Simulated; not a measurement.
# LaO3Mn, PBE +U: a self-consistent calculation at fixed positions

Program: an electronic-structure code (development build), plane waves with its own PAW datasets. The cell is a slab in vacuum. It was generated, and needn't be a real material.

## Input

Lengths are in Å, energies in eV and positions fractional. Keys for the starting density, mixing and convergence are left out.

```yaml
crystal:
  lattice:
    - [3.840004, 0.0, 0.0]
    - [0.124648, -3.749365, 0.0]
    - [0.0, 0.0, 18.99998923]
  atoms:
    - { symbol: La, position: [0.000618, 0.987104, 0.44996406] }
    - { symbol: O, position: [0.064721, 0.46342, 0.54344097] }
    - { symbol: O, position: [0.471813, 0.430881, 0.44736868] }
    - { symbol: O, position: [0.526668, 0.979353, 0.55263133] }
    - { symbol: Mn, position: [0.486076, 0.496023, 0.55182763], spin: 4.5 }
kpoints:
  mp_grid: { grid: [5, 5, 1], shift: [0.5, 0.5, 0.0] }
magnetization:
  spin_polarized: true
scf:
  occupations: { method: gaussian, width: 0.057 }
  lower_state_search: "off"
hamiltonian:
  pseudopotentials: { kind: paw }
  xc: pbe
  hubbard:
    projectors: all-electron-ortho-atomic
    sites: [{ species: Mn, l: d, u_eff: 1.13 }]
efield:
  axis: 3
  dipole_correction: true
basis:
  ecutwfc: 420
```

## Result

- Free energy: -11853.1878 eV per cell, -2370.6376 eV per atom (its zero depends on the PAW datasets)
- Energy extrapolated to zero smearing: -11853.1878 eV per cell
- Valence electrons: 44
- k-points at the start of the run: 13
- Spin: collinear
- Total spin moment of the cell: about 4.0 μB

Electrons near each atom are the smooth valence density's integral over a sphere (radii in Å: La 1.40, O 0.95, Mn 1.40). The spheres may overlap, only waves up to 11 Å⁻¹ are summed, and the values aren't ionic charges. The spin moments are the program's own, from other spheres that don't overlap.

| Atom | Electrons | Spin moment, μB |
|---|---|---|
| La 1 | 8.15 | 0.05 |
| O 2 | 5.80 | 0.05 |
| O 3 | 5.62 | 0.03 |
| O 4 | 5.70 | 0.05 |
| Mn 5 | 15.89 | 2.68 |

Eigenvalues of the Hubbard occupation matrices (spin up; spin down):

- Mn 5 3d: 0.47 0.91 0.97 0.98 0.99; 0.10 0.13 0.17 0.19 0.29

Long-wave Fourier components of the smooth valence density, as its integral over the cell times exp(-iG·r), in electrons:

| h k l | d, Å | Re | Im |
|---|---|---|---|
| 0 0 1 | 19.000 | -41.2 | 3.12 |
| 0 0 2 | 9.500 | 33.6 | -6.07 |
| 0 0 3 | 6.333 | -22.7 | 8.54 |
| 0 0 4 | 4.750 | 10.7 | -10.2 |
| 1 0 0 | 3.838 | -11.4 | -3.14 |
| 0 0 5 | 3.800 | 0.49 | 10.8 |
| 1 0 1 | 3.762 | 10.9 | -0.99 |
| 1 0 -1 | 3.762 | 10.3 | 6.95 |
| 0 1 0 | 3.749 | -10.5 | -2.50 |
| 0 1 1 | 3.678 | 9.57 | -1.00 |
| 0 1 -1 | 3.678 | 10.4 | 5.72 |
| 1 0 2 | 3.558 | -9.06 | 4.73 |
| 1 0 -2 | 3.558 | -7.97 | -9.77 |
| 0 1 2 | 3.488 | -7.76 | 4.25 |

This state isn't known to be the ground state.
